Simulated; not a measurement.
# K2PtW2, r2SCAN: a self-consistent calculation at fixed positions

Program: an electronic-structure code (development build), plane waves with its own PAW datasets. The cell is a known structure type with other elements put in, then strained and with its atoms displaced. It was generated, and needn't be a real material.

## Input

Lengths are in Å, energies in eV and positions fractional. Keys for the starting density, mixing and convergence are left out.

```yaml
crystal:
  lattice:
    - [0.000663, -0.006141, 3.496888]
    - [4.580843, -3.458604, 1.755365]
    - [4.585798, 3.46604, -1.753635]
  atoms:
    - { symbol: K, position: [0.507211, 0.690601, 0.693407] }
    - { symbol: K, position: [0.494016, 0.305749, 0.306325] }
    - { symbol: Pt, position: [0.996728, 0.003194, 0.99066] }
    - { symbol: W, position: [0.711242, 0.787341, 0.211147] }
    - { symbol: W, position: [0.276779, 0.227454, 0.785971] }
kpoints:
  mp_grid: { grid: [6, 3, 3], shift: [0.5, 0.0, 0.5] }
magnetization:
  spin_polarized: false
scf:
  occupations: { method: fermi_dirac, width: 0.0351 }
  lower_state_search: "off"
hamiltonian:
  pseudopotentials: { kind: paw }
  xc: r2scan
basis:
  ecutwfc: 500
```

## Result

- Free energy: -36405.4058 eV per cell, -7281.0812 eV per atom (its zero depends on the PAW datasets)
- Energy extrapolated to zero smearing: -36405.3948 eV per cell
- Valence electrons: 64
- k-points at the start of the run: 27
- Spin: not polarised

Electrons near each atom are the smooth valence density's integral over a sphere (radii in Å: K 1.40, Pt 1.40, W 1.40). The spheres may overlap, only waves up to 11 Å⁻¹ are summed, and the values aren't ionic charges.

| Atom | Electrons |
|---|---|
| K 1 | 8.03 |
| K 2 | 8.02 |
| Pt 3 | 18.01 |
| W 4 | 12.74 |
| W 5 | 12.79 |

Long-wave Fourier components of the smooth valence density, as its integral over the cell times exp(-iG·r), in electrons:

| h k l | d, Å | Re | Im |
|---|---|---|---|
| 0 0 1 | 5.527 | 15.6 | 0.94 |
| 0 1 0 | 5.518 | 14.5 | -0.57 |
| 0 1 1 | 4.583 | 24.8 | -0.33 |
| 0 1 -1 | 3.459 | 8.11 | 0.00 |
| 1 1 0 | 3.268 | -1.18 | 0.16 |
| 1 0 -1 | 3.267 | -0.41 | -0.93 |
| 1 1 -1 | 3.125 | -2.56 | -0.66 |
| 1 0 0 | 3.116 | -2.35 | 0.15 |
| 0 1 2 | 2.797 | 21.8 | 0.98 |
| 0 2 1 | 2.793 | 20.1 | 0.21 |
| 0 0 2 | 2.763 | -8.74 | 0.95 |
| 0 2 0 | 2.759 | -9.08 | 0.56 |
| 1 0 -2 | 2.583 | 12.3 | -0.99 |
| 1 2 0 | 2.582 | 13.8 | 0.07 |

This state isn't known to be the ground state.
